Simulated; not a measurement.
# Co3In2, PBE: a self-consistent calculation at fixed positions

Program: an electronic-structure code (development build), plane waves with its own PAW datasets. The cell is a known structure type with other elements put in, at an estimated volume. It was generated, and needn't be a real material.

## Input

Lengths are in Å, energies in eV and positions fractional. Keys for the starting density, mixing and convergence are left out.

```yaml
crystal:
  lattice:
    - [4.231834, 0.0, 0.0]
    - [-2.115917, 3.664877, 0.0]
    - [0.0, 0.0, 6.690398]
  atoms:
    - { symbol: Co, position: [0.3333, 0.6667, 0.63] }
    - { symbol: Co, position: [0.6667, 0.3333, 0.37] }
    - { symbol: In, position: [0.3333, 0.6667, 0.235] }
    - { symbol: In, position: [0.6667, 0.3333, 0.765] }
    - { symbol: Co, position: [0.0, 0.0, 0.0] }
kpoints:
  mp_grid: { grid: [5, 5, 3], shift: [0.0, 0.0, 0.5] }
magnetization:
  spin_polarized: false
scf:
  occupations: { method: fermi_dirac }
  lower_state_search: "off"
hamiltonian:
  pseudopotentials: { kind: paw }
  xc: pbe
basis:
  ecutwfc: 420
```

## Result

- Free energy: -26569.3778 eV per cell, -5313.8756 eV per atom (its zero depends on the PAW datasets)
- Energy extrapolated to zero smearing: -26569.1756 eV per cell
- Valence electrons: 77
- k-points at the start of the run: 24
- Spin: not polarised

Electrons near each atom are the smooth valence density's integral over a sphere (radii in Å: Co 1.39, In 1.40). The spheres may overlap, only waves up to 11 Å⁻¹ are summed, and the values aren't ionic charges.

| Atom | Electrons |
|---|---|
| Co 1 | 16.31 |
| Co 2 | 16.31 |
| In 3 | 11.56 |
| In 4 | 11.56 |
| Co 5 | 16.06 |

Long-wave Fourier components of the smooth valence density, as its integral over the cell times exp(-iG·r), in electrons:

| h k l | d, Å | Re | Im |
|---|---|---|---|
| 0 0 1 | 6.690 | -3.74 | 0.00 |
| 0 1 0 | 3.665 | -8.77 | 0.00 |
| 1 0 0 | 3.665 | -8.77 | 0.00 |
| 1 -1 0 | 3.665 | -8.80 | 0.00 |
| 0 0 2 | 3.345 | -4.59 | 0.00 |
| 0 1 1 | 3.214 | 18.4 | 0.00 |
| 0 1 -1 | 3.214 | 23.8 | 0.00 |
| 1 0 1 | 3.214 | 23.8 | 0.00 |
| 1 0 -1 | 3.214 | 18.4 | 0.00 |
| 1 -1 1 | 3.214 | 18.5 | 0.00 |
| 1 -1 -1 | 3.214 | 23.8 | 0.00 |
| 0 1 2 | 2.471 | 39.4 | 0.00 |
| 0 1 -2 | 2.471 | -3.34 | 0.00 |
| 1 0 2 | 2.471 | -3.34 | 0.00 |

This state isn't known to be the ground state.
